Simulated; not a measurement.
# Na4Ag2Sb2, PBE: a self-consistent calculation at fixed positions

Program: an electronic-structure code (development build), plane waves with its own PAW datasets. The cell is a known structure type with other elements put in, then strained and with its atoms displaced. It was generated, and needn't be a real material.

## Input

Lengths are in Å, energies in eV and positions fractional. Keys for the starting density, mixing and convergence are left out.

```yaml
crystal:
  lattice:
    - [4.603555, 3.857675, -0.033741]
    - [4.599858, -3.85326, 0.042334]
    - [-0.005465, 0.05778, -5.868905]
  atoms:
    - { symbol: Na, position: [0.718404, 0.94586, 0.709547] }
    - { symbol: Na, position: [0.341385, 0.005752, 0.228553] }
    - { symbol: Na, position: [0.942098, 0.694633, 0.302254] }
    - { symbol: Na, position: [0.056556, 0.336672, 0.776048] }
    - { symbol: Ag, position: [0.505625, 0.518087, 0.027429] }
    - { symbol: Ag, position: [0.478268, 0.495638, 0.515776] }
    - { symbol: Sb, position: [0.208713, 0.821442, 0.777334] }
    - { symbol: Sb, position: [0.782974, 0.233993, 0.234309] }
kpoints:
  mp_grid: { grid: [3, 3, 3], shift: [0.0, 0.0, 0.0] }
magnetization:
  spin_polarized: false
scf:
  occupations: { method: fermi_dirac }
  lower_state_search: "off"
hamiltonian:
  pseudopotentials: { kind: paw }
  xc: pbe
basis:
  ecutwfc: 420
```

## Result

- Free energy: -34098.1582 eV per cell, -4262.2698 eV per atom (its zero depends on the PAW datasets)
- Energy extrapolated to zero smearing: -34098.1551 eV per cell
- Valence electrons: 104
- k-points at the start of the run: 14
- Spin: not polarised

Electrons near each atom are the smooth valence density's integral over a sphere (radii in Å: Na 1.40, Ag 1.40, Sb 1.40). The spheres may overlap, only waves up to 11 Å⁻¹ are summed, and the values aren't ionic charges.

| Atom | Electrons |
|---|---|
| Na 1 | 8.27 |
| Na 2 | 8.26 |
| Na 3 | 8.25 |
| Na 4 | 8.25 |
| Ag 5 | 18.14 |
| Ag 6 | 18.06 |
| Sb 7 | 13.19 |
| Sb 8 | 13.24 |

Long-wave Fourier components of the smooth valence density, as the integral over the cell of the density times exp(-iG·r), in electrons:

| h k l | d, Å | Re | Im |
|---|---|---|---|
| 1 0 0 | 5.913 | -18.6 | -0.37 |
| 0 1 0 | 5.907 | -18.1 | 3.32 |
| 0 0 1 | 5.868 | 1.09 | -1.21 |
| 1 1 0 | 4.602 | 35.2 | -1.91 |
| 0 1 -1 | 4.197 | 11.2 | -4.00 |
| 1 0 1 | 4.194 | 13.3 | 2.44 |
| 1 0 -1 | 4.136 | -14.2 | -6.64 |
| 0 1 1 | 4.130 | -9.82 | 1.59 |
| 1 -1 0 | 3.855 | 6.82 | -0.18 |
| 1 1 -1 | 3.624 | 5.56 | -7.75 |
| 1 1 1 | 3.618 | 1.54 | -11.4 |
| 1 -1 1 | 3.251 | -19.6 | 3.57 |
| 1 -1 -1 | 3.193 | 13.3 | -4.35 |
| 2 0 0 | 2.957 | 10.1 | 5.23 |

This state isn't known to be the ground state.
